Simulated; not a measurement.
# Sr2Mn2As6, PBE +U: a self-consistent calculation at fixed positions

Program: an electronic-structure code (development build), plane waves with its own PAW datasets. The cell is a known structure type with other elements put in, at an estimated volume. It was generated, and needn't be a real material.

## Input

Lengths are in Å, energies in eV and positions fractional. Keys for the starting density, mixing and convergence are left out.

```yaml
crystal:
  lattice:
    - [4.583414, 0.0, 0.0]
    - [0.0, 4.583414, 0.0]
    - [0.0, 0.0, 9.166828]
  atoms:
    - { symbol: Sr, position: [0.0, 0.0, 0.0] }
    - { symbol: Sr, position: [0.0, 0.0, 0.5] }
    - { symbol: Mn, position: [0.5, 0.5, 0.25], spin: 4.5 }
    - { symbol: Mn, position: [0.5, 0.5, 0.75], spin: 4.5 }
    - { symbol: As, position: [0.5, 0.0, 0.25] }
    - { symbol: As, position: [0.5, 0.0, 0.75] }
    - { symbol: As, position: [0.0, 0.5, 0.25] }
    - { symbol: As, position: [0.0, 0.5, 0.75] }
    - { symbol: As, position: [0.5, 0.5, 0.0] }
    - { symbol: As, position: [0.5, 0.5, 0.5] }
kpoints:
  mp_grid: { grid: [4, 4, 2], shift: [0.0, 0.0, 0.0] }
magnetization:
  spin_polarized: true
scf:
  occupations: { method: fermi_dirac }
hamiltonian:
  pseudopotentials: { kind: paw }
  xc: pbe
  hubbard:
    sites: [{ species: Mn, l: d, u_eff: 6.19 }]
    projectors: all-electron-ortho-atomic
basis:
  ecutwfc: 420
```

## Result

- Free energy: -44016.6636 eV per cell, -4401.6664 eV per atom (its zero depends on the PAW datasets)
- Energy extrapolated to zero smearing: -44016.6357 eV per cell
- Valence electrons: 140
- k-points at the start of the run: 12
- Spin: collinear
- Total spin moment of the cell: about 8.1 μB

Electrons near each atom are the smooth valence density's integral over a sphere (radii in Å: Sr 1.40, Mn 1.40, As 1.40). The spheres may overlap, only waves up to 11 Å⁻¹ are summed, and the values aren't ionic charges. The spin moments are the program's own, from other spheres that don't overlap.

| Atom | Electrons | Spin moment, μB |
|---|---|---|
| Sr 1 | 8.12 | 0.06 |
| Sr 2 | 8.12 | 0.06 |
| Mn 3 | 15.24 | 3.56 |
| Mn 4 | 15.24 | 3.56 |
| As 5 | 14.24 | -0.01 |
| As 6 | 14.24 | -0.01 |
| As 7 | 14.24 | -0.01 |
| As 8 | 14.24 | -0.01 |
| As 9 | 14.24 | -0.01 |
| As 10 | 14.24 | -0.01 |

Long-wave Fourier components of the smooth valence density, as its integral over the cell times exp(-iG·r), in electrons:

| h k l | d, Å | Re | Im |
|---|---|---|---|
| 0 0 2 | 4.583 | -36.4 | 0.00 |
| 0 1 0 | 4.583 | -36.4 | 0.00 |
| 1 0 0 | 4.583 | -36.4 | 0.00 |
| 0 1 2 | 3.241 | 10.6 | 0.00 |
| 0 1 -2 | 3.241 | 10.6 | 0.00 |
| 1 0 2 | 3.241 | 10.6 | 0.00 |
| 1 0 -2 | 3.241 | 10.6 | 0.00 |
| 1 1 0 | 3.241 | 10.6 | 0.00 |
| 1 -1 0 | 3.241 | 10.6 | 0.00 |
| 1 1 2 | 2.646 | 43.8 | 0.00 |
| 1 1 -2 | 2.646 | 43.8 | 0.00 |
| 1 -1 2 | 2.646 | 43.8 | 0.00 |
| 1 -1 -2 | 2.646 | 43.8 | 0.00 |
| 0 0 4 | 2.292 | 72.1 | 0.00 |

This state isn't known to be the ground state.
